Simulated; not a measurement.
# NBa2H, PBE: a self-consistent calculation at fixed positions

Program: an electronic-structure code (development build), plane waves with its own PAW datasets. The cell is strained, with displaced atoms. It was generated, and needn't be a real material.

## Input

Lengths are in Å, energies in eV and positions fractional. Keys for the starting density, mixing and convergence are left out.

```yaml
crystal:
  lattice:
    - [3.899637, -0.065631, 0.061769]
    - [-2.006656, 3.60717, 0.00872]
    - [0.142697, -2.305306, 6.802087]
  atoms:
    - { symbol: "N", position: [0.556316, 0.91905, 0.50444] }
    - { symbol: Ba, position: [0.151395, 0.432986, 0.733518] }
    - { symbol: Ba, position: [0.717368, 0.533248, 0.297249] }
    - { symbol: H, position: [0.973615, 0.041306, 0.992154] }
kpoints:
  mp_grid: { grid: [5, 5, 3], shift: [0.5, 0.5, 0.0] }
magnetization:
  spin_polarized: false
scf:
  occupations: { method: fermi_dirac }
  lower_state_search: "off"
hamiltonian:
  pseudopotentials: { kind: paw }
  xc: pbe
basis:
  ecutwfc: 420
```

## Result

- Free energy: -12300.3080 eV per cell, -3075.0770 eV per atom (its zero depends on the PAW datasets)
- Energy extrapolated to zero smearing: -12300.3077 eV per cell
- Valence electrons: 26
- k-points at the start of the run: 38
- Spin: not polarised

Electrons near each atom are the smooth valence density's integral over a sphere (radii in Å: N 1.02, Ba 1.40, H 0.66). The spheres may overlap, only waves up to 11 Å⁻¹ are summed, and the values aren't ionic charges.

| Atom | Electrons |
|---|---|
| N 1 | 4.79 |
| Ba 2 | 7.46 |
| Ba 3 | 7.60 |
| H 4 | 0.61 |

Long-wave Fourier components of the smooth valence density, as its integral over the cell times exp(-iG·r), in electrons:

| h k l | d, Å | Re | Im |
|---|---|---|---|
| 0 0 1 | 6.825 | -7.00 | 0.48 |
| 0 1 -1 | 3.505 | -3.55 | -2.62 |
| 0 0 2 | 3.412 | -2.92 | 1.37 |
| 1 -1 0 | 3.411 | -0.96 | 3.71 |
| 0 1 0 | 3.397 | -3.72 | 0.81 |
| 1 0 0 | 3.350 | -1.25 | 2.25 |
| 1 -1 1 | 3.303 | -4.73 | -4.27 |
| 1 0 -1 | 3.168 | -2.32 | -4.78 |
| 0 1 -2 | 2.898 | 9.98 | 3.52 |
| 1 0 1 | 2.868 | 9.60 | 0.65 |
| 1 -1 -1 | 2.850 | 8.58 | 0.00 |
| 0 1 1 | 2.723 | 0.58 | -1.57 |
| 1 -1 2 | 2.670 | 0.24 | 3.00 |
| 1 0 -2 | 2.556 | -1.45 | 1.39 |

This state isn't known to be the ground state.
